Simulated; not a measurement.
# InKRb2F6, PBE: a self-consistent calculation at fixed positions

Program: an electronic-structure code (development build), plane waves with its own PAW datasets. The cell is strained, with displaced atoms. It was generated, and needn't be a real material.

## Input

Lengths are in Å, energies in eV and positions fractional. Keys for the starting density, mixing and convergence are left out.

```yaml
crystal:
  lattice:
    - [-0.006633, 6.328927, 0.012611]
    - [6.305151, -0.006633, 0.008431]
    - [3.143284, 3.15221, -4.456313]
  atoms:
    - { symbol: In, position: [0.006064, 0.004622, 0.989352] }
    - { symbol: K, position: [0.504965, 0.503424, 0.004431] }
    - { symbol: Rb, position: [0.740697, 0.253669, 0.491305] }
    - { symbol: Rb, position: [0.247798, 0.735667, 0.505598] }
    - { symbol: F, position: [0.249001, 0.8051, 0.007566] }
    - { symbol: F, position: [0.804503, 0.742978, 0.998647] }
    - { symbol: F, position: [0.727681, 0.188366, 0.007903] }
    - { symbol: F, position: [0.199333, 0.24978, 0.999147] }
    - { symbol: F, position: [0.196959, 0.20106, 0.579784] }
    - { symbol: F, position: [0.79228, 0.786034, 0.420379] }
kpoints:
  mp_grid: { grid: [4, 4, 4], shift: [0.0, 0.0, 0.5] }
magnetization:
  spin_polarized: false
scf:
  occupations: { method: fermi_dirac }
  lower_state_search: "off"
hamiltonian:
  pseudopotentials: { kind: paw }
  xc: pbe
basis:
  ecutwfc: 420
```

## Result

- Free energy: -18529.8930 eV per cell, -1852.9893 eV per atom (its zero depends on the PAW datasets)
- Energy extrapolated to zero smearing: -18529.8930 eV per cell
- Valence electrons: 82
- k-points at the start of the run: 32
- Spin: not polarised

Electrons near each atom are the smooth valence density's integral over a sphere (radii in Å: In 1.40, K 1.40, Rb 1.40, F 0.96). The spheres may overlap, only waves up to 11 Å⁻¹ are summed, and the values aren't ionic charges.

| Atom | Electrons |
|---|---|
| In 1 | 12.44 |
| K 2 | 7.95 |
| Rb 3 | 7.45 |
| Rb 4 | 7.45 |
| F 5 | 6.75 |
| F 6 | 6.74 |
| F 7 | 6.72 |
| F 8 | 6.74 |
| F 9 | 6.81 |
| F 10 | 6.76 |

Long-wave Fourier components of the smooth valence density, as its integral over the cell times exp(-iG·r), in electrons:

| h k l | d, Å | Re | Im |
|---|---|---|---|
| 1 0 0 | 5.174 | 10.1 | -0.13 |
| 0 1 0 | 5.158 | 10.3 | 0.08 |
| 1 0 1 | 5.155 | 10.1 | 0.79 |
| 0 1 1 | 5.145 | 10.8 | 0.69 |
| 1 -1 0 | 4.471 | 16.8 | -1.34 |
| 0 0 1 | 4.467 | 18.7 | -0.20 |
| 1 1 1 | 4.462 | 16.3 | -0.23 |
| 2 0 1 | 3.164 | 13.0 | -0.01 |
| 1 1 0 | 3.164 | 11.9 | -0.04 |
| 1 -1 -1 | 3.162 | 12.1 | -2.05 |
| 1 -1 1 | 3.159 | 11.6 | 0.09 |
| 0 2 1 | 3.153 | 13.4 | 0.75 |
| 1 1 2 | 3.149 | 11.1 | -0.33 |
| 2 -1 0 | 2.700 | 10.6 | -0.63 |

This state isn't known to be the ground state.
